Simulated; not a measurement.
# O6WBa2Ni, r2SCAN: a self-consistent calculation at fixed positions

Program: an electronic-structure code (development build), plane waves with its own PAW datasets. The cell is disordered. It was generated, and needn't be a real material.

## Input

Lengths are in Å, energies in eV and positions fractional. Keys for the starting density, mixing and convergence are left out.

```yaml
crystal:
  lattice:
    - [6.01805, -0.336041, -0.491742]
    - [0.53112, 4.641226, 0.198273]
    - [0.637645, -1.125165, 5.039503]
  atoms:
    - { symbol: O, position: [0.432644, 0.997039, 0.309761] }
    - { symbol: O, position: [0.250771, 0.09765, 0.103722] }
    - { symbol: O, position: [0.356439, 0.476171, 0.689038] }
    - { symbol: O, position: [0.950761, 0.963053, 0.282438] }
    - { symbol: O, position: [0.537981, 0.283883, 0.480448] }
    - { symbol: O, position: [0.343141, 0.72508, 0.099122] }
    - { symbol: W, position: [0.046824, 0.261912, 0.628728] }
    - { symbol: Ba, position: [0.606348, 0.894678, 0.751336] }
    - { symbol: Ba, position: [0.806599, 0.460703, 0.169732] }
    - { symbol: Ni, position: [0.205895, 0.735847, 0.464962] }
kpoints:
  mp_grid: { grid: [3, 4, 4], shift: [0.5, 0.0, 0.0] }
magnetization:
  spin_polarized: false
scf:
  occupations: { method: fermi_dirac }
  lower_state_search: "off"
hamiltonian:
  pseudopotentials: { kind: paw }
  xc: r2scan
basis:
  ecutwfc: 500
```

## Result

- Free energy: -31565.6820 eV per cell, -3156.5682 eV per atom (its zero depends on the PAW datasets)
- Energy extrapolated to zero smearing: -31565.5558 eV per cell
- Valence electrons: 88
- k-points at the start of the run: 26
- Spin: not polarised

Electrons near each atom are the smooth valence density's integral over a sphere (radii in Å: O 0.95, W 1.40, Ba 1.40, Ni 1.38). The spheres may overlap, only waves up to 11 Å⁻¹ are summed, and the values aren't ionic charges.

| Atom | Electrons |
|---|---|
| O 1 | 5.58 |
| O 2 | 5.41 |
| O 3 | 5.58 |
| O 4 | 5.59 |
| O 5 | 5.61 |
| O 6 | 5.54 |
| W 7 | 12.19 |
| Ba 8 | 7.48 |
| Ba 9 | 7.53 |
| Ni 10 | 17.79 |

Long-wave Fourier components of the smooth valence density, as its integral over the cell times exp(-iG·r), in electrons:

| h k l | d, Å | Re | Im |
|---|---|---|---|
| 1 0 0 | 6.026 | 0.97 | -21.7 |
| 0 0 1 | 5.125 | -21.7 | -7.21 |
| 0 1 0 | 4.606 | 4.28 | 5.19 |
| 1 0 1 | 4.035 | -7.33 | 10.4 |
| 1 0 -1 | 3.785 | -2.73 | 12.5 |
| 1 1 0 | 3.778 | 11.5 | -4.86 |
| 0 1 -1 | 3.743 | -5.88 | 5.42 |
| 1 -1 0 | 3.551 | -13.0 | 2.58 |
| 1 1 -1 | 3.186 | -9.05 | -4.19 |
| 0 1 1 | 3.178 | 10.0 | -11.0 |
| 1 -1 1 | 3.173 | -7.15 | 7.16 |
| 2 0 0 | 3.013 | -3.97 | -0.16 |
| 1 1 1 | 2.914 | -13.6 | -17.5 |
| 1 -1 -1 | 2.718 | 24.1 | -6.60 |

This state isn't known to be the ground state.
